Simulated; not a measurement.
# CoFe, PBE: a self-consistent calculation at fixed positions

Program: an electronic-structure code (development build), plane waves with its own PAW datasets. The cell is a known structure type with other elements put in, at an estimated volume. It was generated, and needn't be a real material.

## Input

Lengths are in Å, energies in eV and positions fractional. Keys for the starting density, mixing and convergence are left out.

```yaml
crystal:
  lattice:
    - [2.50196102, 0.0, 0.0]
    - [-1.25098051, 2.1667618, 0.0]
    - [0.0, 0.0, 4.05317685]
  atoms:
    - { symbol: Co, position: [0.333333333, 0.666666667, 0.25], spin: 1.94, spin_axis: [0.0, 0.0, 1.0] }
    - { symbol: Fe, position: [0.666666667, 0.333333333, 0.75], spin: 2.58, spin_axis: [0.58484, 0.0, 0.81115] }
kpoints:
  mp_grid: { grid: [8, 8, 5], shift: [0.0, 0.0, 0.5] }
magnetization:
  noncollinear: true
  spin_orbit: false
scf:
  occupations: { method: fermi_dirac }
hamiltonian:
  pseudopotentials: { kind: paw }
  xc: pbe
basis:
  ecutwfc: 420
```

## Result

The moments were held by a constraint that the input above leaves out: spin_locking {"lock_directions": true}.

- Free energy: -9606.4229 eV per cell, -4803.2115 eV per atom (its zero depends on the PAW datasets)
- Energy extrapolated to zero smearing: -9606.3603 eV per cell
- Valence electrons: 33
- k-points at the start of the run: 30
- Spin: spinor wavefunctions
- Total spin moment of the cell: about (1.2, 0.0, 3.1) μB

Electrons near each atom are the smooth valence density's integral over a sphere (radii in Å: Co 1.39, Fe 1.40). The spheres may overlap, only waves up to 11 Å⁻¹ are summed, and the values aren't ionic charges. The spin moments are the program's own, under a smooth weight round each atom that overlaps its neighbours', so an atom can show some of a neighbour's spin and they needn't add up to the total.

| Atom | Electrons | Spin moment (x, y, z), μB |
|---|---|---|
| Co 1 | 17.13 | 0.02, 0.00, 1.47 |
| Fe 2 | 16.13 | 1.19, 0.00, 1.66 |

Long-wave Fourier components of the smooth valence density, as its integral over the cell times exp(-iG·r), in electrons:

| h k l | d, Å | Re | Im |
|---|---|---|---|
| 0 0 1 | 4.053 | 0.00 | -1.11 |
| 0 1 0 | 2.167 | -9.59 | 1.02 |
| 1 0 0 | 2.167 | -9.59 | -1.02 |
| 1 -1 0 | 2.167 | -9.59 | 1.02 |
| 0 0 2 | 2.027 | -18.1 | 0.00 |
| 0 1 1 | 1.911 | 14.8 | 0.58 |
| 0 1 -1 | 1.911 | -14.8 | -0.58 |
| 1 0 1 | 1.911 | -14.8 | 0.58 |
| 1 0 -1 | 1.911 | 14.8 | -0.58 |
| 1 -1 1 | 1.911 | 14.8 | 0.58 |
| 1 -1 -1 | 1.911 | -14.8 | -0.58 |
| 0 1 2 | 1.480 | 6.39 | -0.98 |
| 0 1 -2 | 1.480 | 6.39 | -0.98 |
| 1 0 2 | 1.480 | 6.39 | 0.98 |
